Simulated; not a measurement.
# Mn2Ga12Gd4, PBE: a self-consistent calculation at fixed positions

Program: an electronic-structure code (development build), plane waves with its own PAW datasets. The cell is strained, with displaced atoms. It was generated, and needn't be a real material.

## Input

Lengths are in Å, energies in eV and positions fractional. Keys for the starting density, mixing and convergence are left out.

```yaml
crystal:
  lattice:
    - [-4.234378, 8.468463, 4.235628]
    - [4.234719, -0.000162, 4.236293]
    - [4.234507, 4.234271, 5.1e-05]
  atoms:
    - { symbol: Mn, position: [0.24816, 0.727209, 0.505835] }
    - { symbol: Mn, position: [0.730451, 0.250236, 0.466861] }
    - { symbol: Ga, position: [0.399746, 0.643757, 0.212723] }
    - { symbol: Ga, position: [0.887958, 0.13244, 0.181902] }
    - { symbol: Ga, position: [0.131485, 0.9065, 0.17579] }
    - { symbol: Ga, position: [0.610104, 0.298624, 0.235893] }
    - { symbol: Ga, position: [0.10977, 0.887926, 0.757541] }
    - { symbol: Ga, position: [0.606787, 0.357531, 0.826023] }
    - { symbol: Ga, position: [0.376916, 0.580211, 0.775262] }
    - { symbol: Ga, position: [0.889814, 0.119648, 0.730026] }
    - { symbol: Ga, position: [0.090681, 0.307511, 0.82169] }
    - { symbol: Ga, position: [0.592517, 0.81477, 0.801696] }
    - { symbol: Ga, position: [0.380803, 0.199025, 0.179729] }
    - { symbol: Ga, position: [0.929867, 0.70109, 0.218912] }
    - { symbol: Gd, position: [0.103545, 0.329662, 0.268441] }
    - { symbol: Gd, position: [0.63011, 0.868201, 0.247602] }
    - { symbol: Gd, position: [0.395649, 0.172592, 0.774149] }
    - { symbol: Gd, position: [0.884287, 0.647233, 0.75314] }
kpoints:
  mp_grid: { grid: [2, 4, 4], shift: [0.5, 0.0, 0.5] }
magnetization:
  spin_polarized: false
scf:
  occupations: { method: fermi_dirac }
  lower_state_search: "off"
hamiltonian:
  pseudopotentials: { kind: paw }
  xc: pbe
basis:
  ecutwfc: 420
```

## Result

- Free energy: -90496.5010 eV per cell, -5027.5834 eV per atom (its zero depends on the PAW datasets)
- Energy extrapolated to zero smearing: -90494.8862 eV per cell
- Valence electrons: 258
- k-points at the start of the run: 16
- Spin: not polarised

Electrons near each atom are the smooth valence density's integral over a sphere (radii in Å: Mn 1.40, Ga 1.40, Gd 1.40). The spheres may overlap, only waves up to 11 Å⁻¹ are summed, and the values aren't ionic charges.

| Atom | Electrons |
|---|---|
| Mn 1 | 14.94 |
| Mn 2 | 14.96 |
| Ga 3 | 12.38 |
| Ga 4 | 12.52 |
| Ga 5 | 12.49 |
| Ga 6 | 12.82 |
| Ga 7 | 12.41 |
| Ga 8 | 12.53 |
| Ga 9 | 12.56 |
| Ga 10 | 12.32 |
| Ga 11 | 12.51 |
| Ga 12 | 12.32 |
| Ga 13 | 12.53 |
| Ga 14 | 12.38 |
| Gd 15 | 16.10 |
| Gd 16 | 16.05 |
| Gd 17 | 16.25 |
| Gd 18 | 16.03 |

Long-wave Fourier components of the smooth valence density, as its integral over the cell times exp(-iG·r), in electrons:

| h k l | d, Å | Re | Im |
|---|---|---|---|
| 1 0 0 | 9.780 | 0.55 | -1.55 |
| 0 1 0 | 5.109 | 6.14 | -11.4 |
| 0 1 1 | 5.107 | -0.54 | -14.1 |
| 1 0 1 | 5.107 | -0.86 | -3.83 |
| 1 -1 0 | 4.890 | -3.68 | 1.36 |
| 1 1 1 | 4.890 | -15.4 | -2.59 |
| 0 0 1 | 4.890 | 9.83 | -1.62 |
| 2 0 0 | 4.890 | 13.0 | -4.29 |
| 1 1 0 | 4.236 | 21.6 | 10.6 |
| 1 -1 -1 | 4.234 | 15.0 | -14.8 |
| 2 0 1 | 4.234 | 12.5 | 7.19 |
| 1 0 -1 | 3.886 | -6.31 | -2.92 |
| 2 1 1 | 3.886 | 9.09 | 15.4 |
| 2 -1 0 | 3.886 | 2.31 | -8.82 |

This state isn't known to be the ground state.
